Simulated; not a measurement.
# O6F2K6C2, a composed functional: a self-consistent calculation at fixed positions

Program: an electronic-structure code (development build), plane waves with its own PAW datasets. The cell matches entry 7222940 of the Crystallography Open Database, at 1.038 times its volume per atom.

## Input

Lengths are in Å, energies in eV and positions fractional. Keys for the starting density, mixing and convergence are left out.

```yaml
crystal:
  lattice:
    - [3.755881, 2.168458, 5.532919]
    - [-3.755881, 2.168458, 5.532919]
    - [0.0, -4.336916, 5.532919]
  atoms:
    - { symbol: O, position: [0.9237, 0.75, 0.5763] }
    - { symbol: O, position: [0.5763, 0.9237, 0.75] }
    - { symbol: O, position: [0.75, 0.5763, 0.9237] }
    - { symbol: O, position: [0.0763, 0.25, 0.4237] }
    - { symbol: O, position: [0.4237, 0.0763, 0.25] }
    - { symbol: O, position: [0.25, 0.4237, 0.0763] }
    - { symbol: F, position: [0.0, 0.0, 0.0] }
    - { symbol: F, position: [0.5, 0.5, 0.5] }
    - { symbol: K, position: [0.3169, 0.75, 0.1831] }
    - { symbol: K, position: [0.1831, 0.3169, 0.75] }
    - { symbol: K, position: [0.75, 0.1831, 0.3169] }
    - { symbol: K, position: [0.6831, 0.25, 0.8169] }
    - { symbol: K, position: [0.8169, 0.6831, 0.25] }
    - { symbol: K, position: [0.25, 0.8169, 0.6831] }
    - { symbol: C, position: [0.75, 0.75, 0.75] }
    - { symbol: C, position: [0.25, 0.25, 0.25] }
kpoints:
  mp_grid: { grid: [3, 3, 3], shift: [0.5, 0.5, 0.5] }
magnetization:
  spin_polarized: false
scf:
  occupations: { method: fermi_dirac }
  lower_state_search: "off"
hamiltonian:
  pseudopotentials: { kind: paw }
  xc:
    exchange: { pbe: { weight: 1.0, kappa: 1.272, mu: 0.128 } }
    correlation: lyp
basis:
  ecutwfc: 420
```

## Result

- Free energy: -14574.0383 eV per cell, -910.8774 eV per atom (its zero depends on the PAW datasets)
- Energy extrapolated to zero smearing: -14574.0383 eV per cell
- Valence electrons: 112
- k-points at the start of the run: 6
- Spin: not polarised

Electrons near each atom are the smooth valence density's integral over a sphere (radii in Å: O 0.95, F 0.96, K 1.40, C 1.06). The spheres may overlap, only waves up to 11 Å⁻¹ are summed, and the values aren't ionic charges.

| Atom | Electrons |
|---|---|
| O 1 | 5.90 |
| O 2 | 5.90 |
| O 3 | 5.90 |
| O 4 | 5.90 |
| O 5 | 5.90 |
| O 6 | 5.90 |
| F 7 | 6.69 |
| F 8 | 6.69 |
| K 9 | 7.86 |
| K 10 | 7.86 |
| K 11 | 7.86 |
| K 12 | 7.86 |
| K 13 | 7.86 |
| K 14 | 7.86 |
| C 15 | 5.77 |
| C 16 | 5.77 |

Long-wave Fourier components of the smooth valence density, as the integral over the cell of the density times exp(-iG·r), in electrons:

| h k l | d, Å | Re | Im |
|---|---|---|---|
| 1 0 1 | 5.120 | -2.55 | 0.00 |
| 0 1 1 | 5.120 | -2.55 | 0.00 |
| 1 1 0 | 5.120 | -2.55 | 0.00 |
| 0 1 -1 | 3.756 | 6.58 | 0.00 |
| 1 0 -1 | 3.756 | 6.58 | 0.00 |
| 1 -1 0 | 3.756 | 6.58 | 0.00 |
| 1 1 2 | 3.498 | 26.3 | 0.00 |
| 2 1 1 | 3.498 | 26.3 | 0.00 |
| 1 2 1 | 3.498 | 26.3 | 0.00 |
| 0 1 2 | 3.107 | 7.47 | 0.00 |
| 0 2 1 | 3.107 | -7.47 | 0.00 |
| 1 0 2 | 3.107 | -7.47 | 0.00 |
| 1 2 0 | 3.107 | 7.47 | 0.00 |
| 2 0 1 | 3.107 | 7.47 | 0.00 |

This state isn't known to be the ground state.
